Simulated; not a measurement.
# LaB2Al2Ru2PbSc3, LDA: a self-consistent calculation at fixed positions

Program: an electronic-structure code (development build), plane waves with its own PAW datasets. The cell is a stack of two films. It was generated, and needn't be a real material.

## Input

Lengths are in Å, energies in eV and positions fractional. Keys for the starting density, mixing and convergence are left out.

```yaml
crystal:
  lattice:
    - [5.039489, 0.114325, 0.056077]
    - [-0.098196, -4.464378, 0.067549]
    - [0.100426, -0.140842, 9.03202]
  atoms:
    - { symbol: La, position: [0.055831, 0.344741, 0.35471], spin: 0.0 }
    - { symbol: B, position: [0.535211, 0.321265, 0.344695], spin: 0.0 }
    - { symbol: Al, position: [0.811943, 0.847333, 0.114503], spin: 0.0 }
    - { symbol: Al, position: [0.295633, 0.865437, 0.120601], spin: 0.0 }
    - { symbol: Ru, position: [0.57122, 0.870527, 0.374539], spin: 2.0 }
    - { symbol: Ru, position: [0.548788, 0.368651, 0.127956], spin: 2.0 }
    - { symbol: Pb, position: [0.270774, 0.077162, 0.637165], spin: 0.0 }
    - { symbol: B, position: [0.7545, 0.553508, 0.872967], spin: 0.0 }
    - { symbol: Sc, position: [0.735849, 0.094144, 0.877184], spin: 0.0 }
    - { symbol: Sc, position: [0.235271, 0.571066, 0.876069], spin: 0.0 }
    - { symbol: Sc, position: [0.764682, 0.596755, 0.656343], spin: 0.0 }
kpoints:
  mp_grid: { grid: [4, 4, 2], shift: [0.0, 0.0, 0.5] }
magnetization:
  spin_polarized: true
scf:
  occupations: { method: fermi_dirac }
hamiltonian:
  pseudopotentials: { kind: paw }
  xc: lda
basis:
  ecutwfc: 420
```

## Result

- Free energy: -36787.3035 eV per cell, -3344.3003 eV per atom (its zero depends on the PAW datasets)
- Energy extrapolated to zero smearing: -36787.2036 eV per cell
- Valence electrons: 102
- k-points at the start of the run: 16
- Spin: collinear, with every site's spin moment under 0.01 μB

Electrons near each atom are the smooth valence density's integral over a sphere (radii in Å: La 1.40, B 1.15, Al 1.40, Ru 1.40, Pb 1.40, Sc 1.40). The spheres may overlap, only waves up to 11 Å⁻¹ are summed, and the values aren't ionic charges.

| Atom | Electrons |
|---|---|
| La 1 | 8.37 |
| B 2 | 3.10 |
| Al 3 | 2.51 |
| Al 4 | 2.42 |
| Ru 5 | 15.19 |
| Ru 6 | 15.46 |
| Pb 7 | 12.21 |
| B 8 | 3.06 |
| Sc 9 | 10.00 |
| Sc 10 | 9.62 |
| Sc 11 | 9.83 |

Long-wave Fourier components of the smooth valence density, as its integral over the cell times exp(-iG·r), in electrons:

| h k l | d, Å | Re | Im |
|---|---|---|---|
| 0 0 1 | 9.027 | -1.41 | -0.36 |
| 1 0 0 | 5.035 | -20.3 | 7.89 |
| 0 0 2 | 4.513 | -7.33 | 6.59 |
| 0 1 0 | 4.459 | -3.10 | -5.66 |
| 1 0 1 | 4.441 | 2.03 | 16.7 |
| 1 0 -1 | 4.354 | -6.64 | -9.36 |
| 0 1 1 | 4.049 | -16.1 | -4.91 |
| 0 1 -1 | 3.949 | -7.05 | -8.23 |
| 1 -1 0 | 3.416 | -0.51 | -0.87 |
| 1 0 2 | 3.400 | -4.19 | 2.75 |
| 1 0 -2 | 3.322 | 3.74 | -5.10 |
| 1 1 0 | 3.266 | -7.48 | -1.07 |
| 0 1 2 | 3.223 | -6.46 | 6.90 |
| 1 -1 -1 | 3.204 | -9.63 | 0.06 |

This state isn't known to be the ground state.
